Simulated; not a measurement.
# Al2LuGe2, HSE06: a self-consistent calculation at fixed positions

Program: an electronic-structure code (development build), plane waves with its own PAW datasets. The cell is strained, with displaced atoms. It was generated, and needn't be a real material.

## Input

Lengths are in Å, energies in eV and positions fractional. Keys for the starting density, mixing and convergence are left out.

```yaml
crystal:
  lattice:
    - [4.160832, 0.009862, -0.013806]
    - [-2.071875, 3.643823, 0.022348]
    - [-0.021953, 0.028359, 6.615134]
  atoms:
    - { symbol: Al, position: [0.32007, 0.662796, 0.639211] }
    - { symbol: Al, position: [0.643639, 0.338669, 0.345555] }
    - { symbol: Lu, position: [0.001222, 0.985991, 0.997774] }
    - { symbol: Ge, position: [0.305223, 0.661879, 0.261449] }
    - { symbol: Ge, position: [0.667191, 0.364218, 0.735495] }
kpoints:
  mp_grid: { grid: [3, 3, 2], shift: [0, 0, 0] }
magnetization:
  spin_polarized: false
scf:
  occupations: { method: fermi_dirac }
hamiltonian:
  pseudopotentials: { kind: paw }
  xc: hse06
basis:
  ecutwfc: 420
```

## Result

The hybrid ran on the mesh above. Its free energy and density were then corrected to a 5×5×3 mesh, by adding the change that a PBE run showed between the two meshes.

- Free energy: -24401.4070 eV per cell, -4880.2814 eV per atom (its zero depends on the PAW datasets)
- Valence electrons: 59
- k-points at the start of the run: 10
- Spin: not polarised

Electrons near each atom are the smooth valence density's integral over a sphere (radii in Å: Al 1.40, Lu 1.40, Ge 1.40). The spheres may overlap, only waves up to 11 Å⁻¹ are summed, and the values aren't ionic charges.

| Atom | Electrons |
|---|---|
| Al 1 | 2.25 |
| Al 2 | 2.25 |
| Lu 3 | 22.80 |
| Ge 4 | 13.36 |
| Ge 5 | 13.33 |

Long-wave Fourier components of the smooth valence density, as its integral over the cell times exp(-iG·r), in electrons:

| h k l | d, Å | Re | Im |
|---|---|---|---|
| 0 0 1 | 6.615 | 18.0 | 0.18 |
| 0 1 0 | 3.649 | 5.13 | 2.74 |
| 1 0 0 | 3.622 | 8.94 | -1.04 |
| 1 -1 0 | 3.607 | 7.80 | -3.66 |
| 0 0 2 | 3.307 | -2.63 | 0.08 |
| 0 1 1 | 3.207 | 34.4 | 0.55 |
| 0 1 -1 | 3.183 | 3.76 | 2.65 |
| 1 -1 -1 | 3.180 | 2.16 | -4.55 |
| 1 0 -1 | 3.179 | 36.1 | 1.04 |
| 1 0 1 | 3.175 | 1.42 | -1.39 |
| 1 -1 1 | 3.154 | 35.0 | 1.69 |
| 0 1 2 | 2.461 | 22.8 | 1.26 |
| 1 -1 -2 | 2.450 | 25.2 | -0.26 |
| 1 0 -2 | 2.444 | 19.6 | -0.21 |

This state isn't known to be the ground state.
